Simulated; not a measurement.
# Si16Na16, a composed functional: a self-consistent calculation at fixed positions

Program: an electronic-structure code (development build), plane waves with its own PAW datasets. The cell is a slab in vacuum. It was generated, and needn't be a real material.

## Input

Lengths are in Å, energies in eV and positions fractional. Keys for the starting density, mixing and convergence are left out.

```yaml
crystal:
  lattice:
    - [6.934763, 0.0, 0.0]
    - [-1.699828, -12.790305, 0.0]
    - [0.0, 0.0, 24.68395602]
  atoms:
    - { symbol: Si, position: [0.018931, 0.938465, 0.46360841] }
    - { symbol: Si, position: [0.528974, 0.641982, 0.65045607] }
    - { symbol: Si, position: [0.761915, 0.078345, 0.47863224] }
    - { symbol: Si, position: [0.235364, 0.742528, 0.65564677] }
    - { symbol: Si, position: [0.772696, 0.569028, 0.45160568] }
    - { symbol: Si, position: [0.273607, 0.280521, 0.62414263] }
    - { symbol: Si, position: [0.083807, 0.470977, 0.44849308] }
    - { symbol: Si, position: [0.529297, 0.16068, 0.62307712] }
    - { symbol: Si, position: [0.096796, 0.11303, 0.46169896] }
    - { symbol: Si, position: [0.603283, 0.838139, 0.64306705] }
    - { symbol: Si, position: [0.93244, 0.004793, 0.38225121] }
    - { symbol: Si, position: [0.388204, 0.714504, 0.57975175] }
    - { symbol: Si, position: [0.696057, 0.386737, 0.46891557] }
    - { symbol: Si, position: [0.179958, 0.108667, 0.63954306] }
    - { symbol: Si, position: [0.387551, 0.796745, 0.35443818] }
    - { symbol: Si, position: [0.871591, 0.497034, 0.53915104] }
    - { symbol: Na, position: [0.852234, 0.258759, 0.38198653] }
    - { symbol: Na, position: [0.343942, 0.973389, 0.56603845] }
    - { symbol: Na, position: [0.364248, 0.997293, 0.38443291] }
    - { symbol: Na, position: [0.903449, 0.735683, 0.57131838] }
    - { symbol: Na, position: [0.480051, 0.567938, 0.36286172] }
    - { symbol: Na, position: [0.930587, 0.264187, 0.53911247] }
    - { symbol: Na, position: [0.929492, 0.791938, 0.34959913] }
    - { symbol: Na, position: [0.40459, 0.487705, 0.5233483] }
    - { symbol: Na, position: [0.599021, 0.798758, 0.46872122] }
    - { symbol: Na, position: [0.135917, 0.516024, 0.65120624] }
    - { symbol: Na, position: [0.344393, 0.30382, 0.40705297] }
    - { symbol: Na, position: [0.817125, 0.016716, 0.58920753] }
    - { symbol: Na, position: [0.148138, 0.713297, 0.47337878] }
    - { symbol: Na, position: [0.666214, 0.426888, 0.63583758] }
    - { symbol: Na, position: [0.015546, 0.50553, 0.34435323] }
    - { symbol: Na, position: [0.455255, 0.212635, 0.52511861] }
kpoints:
  mp_grid: { grid: [3, 2, 1], shift: [0.5, 0.0, 0.0] }
magnetization:
  spin_polarized: false
scf:
  occupations: { method: fermi_dirac }
  lower_state_search: "off"
hamiltonian:
  pseudopotentials: { kind: paw }
  xc: { exchange: r2scan, correlation: pbesol }
efield:
  axis: 3
  dipole_correction: true
basis:
  ecutwfc: 500
```

## Result

- Free energy: -34097.9786 eV per cell, -1065.5618 eV per atom (its zero depends on the PAW datasets)
- Energy extrapolated to zero smearing: -34097.7658 eV per cell
- Valence electrons: 208
- k-points at the start of the run: 4
- Spin: not polarised

Electrons near each atom are the smooth valence density's integral over a sphere (radii in Å: Si 1.40, Na 1.40). The spheres may overlap, only waves up to 11 Å⁻¹ are summed, and the values aren't ionic charges.

| Atom | Electrons |
|---|---|
| Si 1 | 3.40 |
| Si 2 | 3.28 |
| Si 3 | 3.14 |
| Si 4 | 3.24 |
| Si 5 | 3.24 |
| Si 6 | 3.22 |
| Si 7 | 3.06 |
| Si 8 | 3.11 |
| Si 9 | 3.44 |
| Si 10 | 3.03 |
| Si 11 | 3.14 |
| Si 12 | 3.53 |
| Si 13 | 3.28 |
| Si 14 | 3.19 |
| Si 15 | 2.81 |
| Si 16 | 3.16 |
| Na 17 | 8.19 |
| Na 18 | 8.22 |
| Na 19 | 8.25 |
| Na 20 | 8.19 |
| Na 21 | 8.21 |
| Na 22 | 8.25 |
| Na 23 | 8.18 |
| Na 24 | 8.24 |
| Na 25 | 8.19 |
| Na 26 | 8.18 |
| Na 27 | 8.22 |
| Na 28 | 8.29 |
| Na 29 | 8.23 |
| Na 30 | 8.21 |
| Na 31 | 8.24 |
| Na 32 | 8.36 |

Long-wave Fourier components of the smooth valence density, as the integral over the cell of the density times exp(-iG·r), in electrons:

| h k l | d, Å | Re | Im |
|---|---|---|---|
| 0 0 1 | 24.684 | -166 | -0.77 |
| 0 1 0 | 12.790 | -12.0 | 4.58 |
| 0 0 2 | 12.342 | 70.4 | 0.10 |
| 0 1 1 | 11.356 | 9.14 | -0.42 |
| 0 1 -1 | 11.356 | 2.44 | 0.08 |
| 0 1 2 | 8.881 | 2.96 | -8.66 |
| 0 1 -2 | 8.881 | 9.72 | -6.39 |
| 0 0 3 | 8.228 | 15.0 | 3.42 |
| 0 1 3 | 6.920 | -11.3 | 12.9 |
| 0 1 -3 | 6.920 | -11.7 | 4.16 |
| 1 0 0 | 6.874 | 0.71 | -5.09 |
| 1 0 1 | 6.622 | 0.48 | -5.37 |
| 1 0 -1 | 6.622 | 1.53 | 11.0 |
| 1 -1 0 | 6.418 | -4.33 | -2.03 |

This state isn't known to be the ground state.
